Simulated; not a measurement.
# NOH3, HSE06: a self-consistent calculation at fixed positions

Program: an electronic-structure code (development build), plane waves with its own PAW datasets. The system is an isolated atom, molecule or cluster in a periodic box.

## Input

Lengths are in Å, energies in eV and positions fractional. Keys for the starting density, mixing and convergence are left out.

```yaml
crystal:
  lattice:
    - [12.242855, 0.0, 0.0]
    - [0.0, 11.476318, 0.0]
    - [0.0, 0.0, 10.522208]
  atoms:
    - { symbol: "N", position: [0.469031783, 0.482666034, 0.543503864], spin: 0.5 }
    - { symbol: O, position: [0.545995736, 0.451483897, 0.456496136], spin: 0.5 }
    - { symbol: H, position: [0.447662546, 0.563393142, 0.529240401] }
    - { symbol: H, position: [0.394852338, 0.436606858, 0.511431538] }
    - { symbol: H, position: [0.605147662, 0.499920715, 0.479044621] }
kpoints:
  mp_grid: { grid: [1, 1, 1], shift: [0, 0, 0] }
magnetization:
  spin_polarized: true
scf:
  occupations: { method: fermi_dirac }
hamiltonian:
  pseudopotentials: { kind: paw }
  xc: hse06
basis:
  ecutwfc: 420
total_charge: 1
```

## Result

- Free energy: -989.2565 eV per cell, -197.8513 eV per atom (its zero depends on the PAW datasets)
- Valence electrons: 13
- k-points at the start of the run: 1
- Spin: collinear
- Total spin moment of the cell: about 1.0 μB

Electrons near each atom are the smooth valence density's integral over a sphere (radii in Å: N 1.02, O 0.95, H 0.66). The spheres may overlap, only waves up to 11 Å⁻¹ are summed, and the values aren't ionic charges. The spin moments are the program's own, from other spheres that don't overlap.

| Atom | Electrons | Spin moment, μB |
|---|---|---|
| N 1 | 5.41 | 0.15 |
| O 2 | 5.90 | 0.15 |
| H 3 | 1.02 | 0.02 |
| H 4 | 0.79 | 0.00 |
| H 5 | 1.09 | 0.00 |

Long-wave Fourier components of the smooth valence density, as its integral over the cell times exp(-iG·r), in electrons:

| h k l | d, Å | Re | Im |
|---|---|---|---|
| 1 0 0 | 12.243 | -12.1 | 0.49 |
| 0 1 0 | 11.476 | -12.3 | -2.31 |
| 0 0 1 | 10.522 | -12.2 | -0.20 |
| 1 1 0 | 8.373 | 11.8 | 1.69 |
| 1 -1 0 | 8.373 | 11.1 | -2.58 |
| 1 0 1 | 7.980 | 12.1 | -0.29 |
| 1 0 -1 | 7.980 | 10.5 | -0.61 |
| 0 1 1 | 7.756 | 11.1 | 2.30 |
| 0 1 -1 | 7.756 | 11.9 | 2.01 |
| 1 1 1 | 6.552 | -11.4 | -1.85 |
| 1 1 -1 | 6.552 | -10.6 | -1.31 |
| 1 -1 1 | 6.552 | -11.5 | 2.46 |
| 1 -1 -1 | 6.552 | -9.28 | 2.37 |
| 2 0 0 | 6.121 | 9.68 | -0.88 |

This state isn't known to be the ground state.
